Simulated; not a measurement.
# P4Bi8, a composed functional: a self-consistent calculation at fixed positions

Program: an electronic-structure code (development build), plane waves with its own PAW datasets. The cell is a known structure type with other elements put in, then strained and with its atoms displaced. It was generated, and needn't be a real material.

## Input

Lengths are in Å, energies in eV and positions fractional. Keys for the starting density, mixing and convergence are left out.

```yaml
crystal:
  lattice:
    - [6.557021, 0.036413, 0.029171]
    - [0.036413, 6.629532, 0.022187]
    - [0.029171, 0.022187, 6.506211]
  atoms:
    - { symbol: P, position: [0.98748, 0.001804, 0.022993] }
    - { symbol: P, position: [0.521905, 0.002412, 0.485694] }
    - { symbol: P, position: [0.550204, 0.520516, 0.98107] }
    - { symbol: P, position: [0.004425, 0.481875, 0.463634] }
    - { symbol: Bi, position: [0.344896, 0.376148, 0.413224] }
    - { symbol: Bi, position: [0.126815, 0.600264, 0.848273] }
    - { symbol: Bi, position: [0.802628, 0.116111, 0.58805] }
    - { symbol: Bi, position: [0.555026, 0.868, 0.111638] }
    - { symbol: Bi, position: [0.579974, 0.615897, 0.627108] }
    - { symbol: Bi, position: [0.848321, 0.347861, 0.108424] }
    - { symbol: Bi, position: [0.110556, 0.908772, 0.299838] }
    - { symbol: Bi, position: [0.385161, 0.098908, 0.875337] }
kpoints:
  mp_grid: { grid: [3, 3, 3], shift: [0.0, 0.5, 0.0] }
magnetization:
  spin_polarized: false
scf:
  occupations: { method: methfessel_paxton, width: 0.0141 }
  lower_state_search: "off"
hamiltonian:
  pseudopotentials: { kind: paw }
  xc: { exchange: { b88: 0.1, rpw86: 0.9 }, correlation: pbe }
basis:
  ecutwfc: 420
```

## Result

- Free energy: -102877.6998 eV per cell, -8573.1416 eV per atom (its zero depends on the PAW datasets)
- Energy extrapolated to zero smearing: -102877.6997 eV per cell
- Valence electrons: 140
- k-points at the start of the run: 14
- Spin: not polarised

Electrons near each atom are the smooth valence density's integral over a sphere (radii in Å: P 1.39, Bi 1.40). The spheres may overlap, only waves up to 11 Å⁻¹ are summed, and the values aren't ionic charges.

| Atom | Electrons |
|---|---|
| P 1 | 5.18 |
| P 2 | 5.17 |
| P 3 | 4.92 |
| P 4 | 4.66 |
| Bi 5 | 13.13 |
| Bi 6 | 12.85 |
| Bi 7 | 13.24 |
| Bi 8 | 13.26 |
| Bi 9 | 13.11 |
| Bi 10 | 13.08 |
| Bi 11 | 13.29 |
| Bi 12 | 13.11 |

Long-wave Fourier components of the smooth valence density, as its integral over the cell times exp(-iG·r), in electrons:

| h k l | d, Å | Re | Im |
|---|---|---|---|
| 0 1 0 | 6.629 | 3.05 | -3.05 |
| 1 0 0 | 6.556 | -9.45 | -1.37 |
| 0 0 1 | 6.506 | 1.52 | -1.11 |
| 1 1 0 | 4.688 | 3.41 | -2.18 |
| 0 1 1 | 4.659 | 3.47 | -3.36 |
| 1 0 1 | 4.639 | 1.00 | -9.68 |
| 1 -1 0 | 4.636 | -8.10 | 6.10 |
| 0 1 -1 | 4.628 | 5.55 | 13.6 |
| 1 0 -1 | 4.598 | 3.36 | 6.43 |
| 1 1 1 | 3.823 | -20.4 | -17.6 |
| 1 1 -1 | 3.783 | -4.76 | -7.06 |
| 1 -1 1 | 3.779 | -22.2 | -10.7 |
| 1 -1 -1 | 3.773 | -16.8 | -4.75 |
| 0 2 0 | 3.315 | 16.2 | -0.42 |

This state isn't known to be the ground state.
